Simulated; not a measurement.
# Cs2Cl4Ag2, PBE0: a self-consistent calculation at fixed positions

Program: an electronic-structure code (development build), plane waves with its own PAW datasets. The cell is strained, with displaced atoms. It was generated, and needn't be a real material.

## Input

Lengths are in Å, energies in eV and positions fractional. Keys for the starting density, mixing and convergence are left out.

```yaml
crystal:
  lattice:
    - [4.567719, -0.163877, -0.051998]
    - [2.643549, -9.969561, 0.132396]
    - [0.06759, 0.093805, -5.685752]
  atoms:
    - { symbol: Cs, position: [0.562317, 0.850127, 0.712338] }
    - { symbol: Cs, position: [0.389614, 0.171551, 0.265701] }
    - { symbol: Cl, position: [0.192824, 0.565465, 0.761202] }
    - { symbol: Cl, position: [0.795893, 0.435097, 0.266223] }
    - { symbol: Ag, position: [0.796686, 0.398453, 0.747785] }
    - { symbol: Ag, position: [0.196581, 0.598294, 0.262343] }
    - { symbol: Cl, position: [0.949043, 0.133803, 0.731914] }
    - { symbol: Cl, position: [0.029849, 0.864065, 0.264336] }
kpoints:
  mp_grid: { grid: [3, 1, 2], shift: [0, 0, 0] }
magnetization:
  spin_polarized: false
scf:
  occupations: { method: fermi_dirac }
hamiltonian:
  pseudopotentials: { kind: paw }
  xc: pbe0
basis:
  ecutwfc: 420
```

## Result

The hybrid ran on the mesh above. Its free energy and density were then corrected to a 4×2×3 mesh, by adding the change that a PBE run showed between the two meshes.

- Free energy: -30867.6303 eV per cell, -3858.4538 eV per atom (its zero depends on the PAW datasets)
- Valence electrons: 84
- k-points at the start of the run: 4
- Spin: not polarised

Electrons near each atom are the smooth valence density's integral over a sphere (radii in Å: Cs 1.40, Cl 1.28, Ag 1.40). The spheres may overlap, only waves up to 11 Å⁻¹ are summed, and the values aren't ionic charges.

| Atom | Electrons |
|---|---|
| Cs 1 | 6.69 |
| Cs 2 | 6.69 |
| Cl 3 | 6.20 |
| Cl 4 | 6.22 |
| Ag 5 | 17.84 |
| Ag 6 | 17.84 |
| Cl 7 | 6.22 |
| Cl 8 | 6.22 |

Long-wave Fourier components of the smooth valence density, as its integral over the cell times exp(-iG·r), in electrons:

| h k l | d, Å | Re | Im |
|---|---|---|---|
| 0 1 0 | 9.864 | -24.4 | -0.77 |
| 0 0 1 | 5.682 | -5.04 | -0.09 |
| 0 1 -1 | 4.997 | -13.8 | -1.47 |
| 0 2 0 | 4.932 | 11.2 | 0.85 |
| 0 1 1 | 4.853 | 12.9 | 0.07 |
| 1 1 0 | 4.513 | 9.94 | 0.20 |
| 1 0 0 | 4.372 | 14.3 | -0.34 |
| 1 2 0 | 3.880 | -27.9 | -1.05 |
| 0 2 -1 | 3.789 | 19.4 | -0.88 |
| 0 2 1 | 3.664 | -18.9 | 0.42 |
| 1 -1 0 | 3.624 | -25.1 | -0.25 |
| 1 1 1 | 3.564 | 26.6 | 1.51 |
| 1 0 1 | 3.519 | -24.7 | -0.99 |
| 1 1 -1 | 3.505 | -26.3 | -1.05 |

This state isn't known to be the ground state.
